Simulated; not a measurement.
# Ag2Hg2As2S6, PBE: a self-consistent calculation at fixed positions

Program: an electronic-structure code (development build), plane waves with its own PAW datasets. The cell is a slab in vacuum. It was generated, and needn't be a real material.

## Input

Lengths are in Å, energies in eV and positions fractional. Keys for the starting density, mixing and convergence are left out.

```yaml
crystal:
  lattice:
    - [6.361177, 0.0, 0.0]
    - [1.803175, -7.454142, 0.0]
    - [0.0, 0.0, 13.699007]
  atoms:
    - { symbol: Ag, position: [0.055754, 0.782818, 0.05067] }
    - { symbol: Ag, position: [0.113872, 0.306671, 0.035386] }
    - { symbol: Hg, position: [0.574765, 0.345309, 0.154753] }
    - { symbol: Hg, position: [0.023776, 0.931152, 0.308366] }
    - { symbol: As, position: [0.502536, 0.887223, 0.186262] }
    - { symbol: As, position: [0.052255, 0.440209, 0.315815] }
    - { symbol: S, position: [0.225979, 0.748812, 0.219476] }
    - { symbol: S, position: [0.265921, 0.235951, 0.205527] }
    - { symbol: S, position: [0.793236, 0.251949, 0.338865] }
    - { symbol: S, position: [0.715027, 0.601044, 0.115261] }
    - { symbol: S, position: [0.623593, 0.81883, 0.327622] }
    - { symbol: S, position: [0.838869, 0.112292, 0.050168] }
kpoints:
  mp_grid: { grid: [3, 3, 1], shift: [0.0, 0.5, 0.0] }
magnetization:
  spin_polarized: false
scf:
  occupations: { method: fermi_dirac }
  lower_state_search: "off"
hamiltonian:
  pseudopotentials: { kind: paw }
  xc: pbe
basis:
  ecutwfc: 420
```

## Result

- Free energy: -57928.6853 eV per cell, -4827.3904 eV per atom (its zero depends on the PAW datasets)
- Energy extrapolated to zero smearing: -57928.6296 eV per cell
- Valence electrons: 144
- k-points at the start of the run: 5
- Spin: not polarised

Electrons near each atom are the smooth valence density's integral over a sphere (radii in Å: Ag 1.40, Hg 1.40, As 1.40, S 1.32). The spheres may overlap, only waves up to 11 Å⁻¹ are summed, and the values aren't ionic charges.

| Atom | Electrons |
|---|---|
| Ag 1 | 17.88 |
| Ag 2 | 17.88 |
| Hg 3 | 18.65 |
| Hg 4 | 18.82 |
| As 5 | 14.16 |
| As 6 | 13.65 |
| S 7 | 5.76 |
| S 8 | 5.32 |
| S 9 | 5.13 |
| S 10 | 5.23 |
| S 11 | 5.35 |
| S 12 | 5.17 |

Long-wave Fourier components of the smooth valence density, as its integral over the cell times exp(-iG·r), in electrons:

| h k l | d, Å | Re | Im |
|---|---|---|---|
| 0 0 1 | 13.699 | 46.3 | -97.8 |
| 0 1 0 | 7.454 | 3.84 | -3.63 |
| 0 0 2 | 6.849 | -18.4 | -26.2 |
| 0 1 1 | 6.548 | -4.14 | -11.3 |
| 0 1 -1 | 6.548 | -6.10 | -0.90 |
| 1 0 0 | 6.183 | 29.3 | -7.82 |
| 1 0 1 | 5.636 | 3.33 | -16.3 |
| 1 0 -1 | 5.636 | 6.81 | 0.87 |
| 1 1 0 | 5.427 | 5.41 | 4.97 |
| 1 1 1 | 5.045 | 1.63 | -0.88 |
| 1 1 -1 | 5.045 | -1.32 | 11.2 |
| 0 1 2 | 5.044 | -12.2 | 0.13 |
| 0 1 -2 | 5.044 | -3.52 | -13.2 |
| 1 0 2 | 4.590 | 19.2 | 20.7 |

This state isn't known to be the ground state.
